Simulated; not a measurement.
# KYbSe2, r2SCAN: a self-consistent calculation at fixed positions

Program: an electronic-structure code (development build), plane waves with its own PAW datasets. The cell is a slab in vacuum. It was generated, and needn't be a real material.

## Input

Lengths are in Å, energies in eV and positions fractional. Keys for the starting density, mixing and convergence are left out.

```yaml
crystal:
  lattice:
    - [8.258945, 0.0, 0.0]
    - [-2.131258, 7.022488, 0.0]
    - [0.0, 0.0, 17.17846172]
  atoms:
    - { symbol: K, position: [0.464751, 0.746787, 0.50058056] }
    - { symbol: Yb, position: [0.971783, 0.243836, 0.49927363] }
    - { symbol: Se, position: [0.7908, 0.530649, 0.49480566] }
    - { symbol: Se, position: [0.201229, 0.969812, 0.50519435] }
kpoints:
  mp_grid: { grid: [3, 3, 1], shift: [0.5, 0.0, 0.0] }
magnetization:
  spin_polarized: false
scf:
  occupations: { method: fermi_dirac, width: 0.023 }
  lower_state_search: standard
hamiltonian:
  pseudopotentials: { kind: paw }
  xc: r2scan
efield:
  axis: 3
  dipole_correction: true
  amplitude: -0.211
basis:
  ecutwfc: 500
```

## Result

- Free energy: -26305.0279 eV per cell, -6576.2570 eV per atom (its zero depends on the PAW datasets)
- Energy extrapolated to zero smearing: -26305.0192 eV per cell
- Valence electrons: 65
- k-points at the start of the run: 5
- Spin: not polarised

Electrons near each atom are the smooth valence density's integral over a sphere (radii in Å: K 1.40, Yb 1.40, Se 1.40). The spheres may overlap, only waves up to 11 Å⁻¹ are summed, and the values aren't ionic charges.

| Atom | Electrons |
|---|---|
| K 1 | 7.80 |
| Yb 2 | 21.87 |
| Se 3 | 14.82 |
| Se 4 | 14.81 |

Long-wave Fourier components of the smooth valence density, as the integral over the cell of the density times exp(-iG·r), in electrons:

| h k l | d, Å | Re | Im |
|---|---|---|---|
| 0 0 1 | 17.178 | -63.9 | -0.01 |
| 0 0 2 | 8.589 | 61.1 | 0.05 |
| 1 0 0 | 7.903 | 22.6 | 2.34 |
| 1 0 1 | 7.180 | -21.3 | -2.41 |
| 1 0 -1 | 7.180 | -23.3 | -2.24 |
| 0 1 0 | 7.022 | 0.67 | -8.25 |
| 0 1 1 | 6.500 | -0.78 | 9.18 |
| 0 1 -1 | 6.500 | -0.55 | 7.27 |
| 1 -1 0 | 6.223 | -3.60 | -1.88 |
| 1 -1 1 | 5.851 | 3.64 | 1.79 |
| 1 -1 -1 | 5.851 | 3.49 | 1.58 |
| 1 0 2 | 5.816 | 19.7 | 2.46 |
| 1 0 -2 | 5.816 | 23.4 | 2.11 |
| 0 0 3 | 5.726 | -56.8 | -0.12 |

This state isn't known to be the ground state.
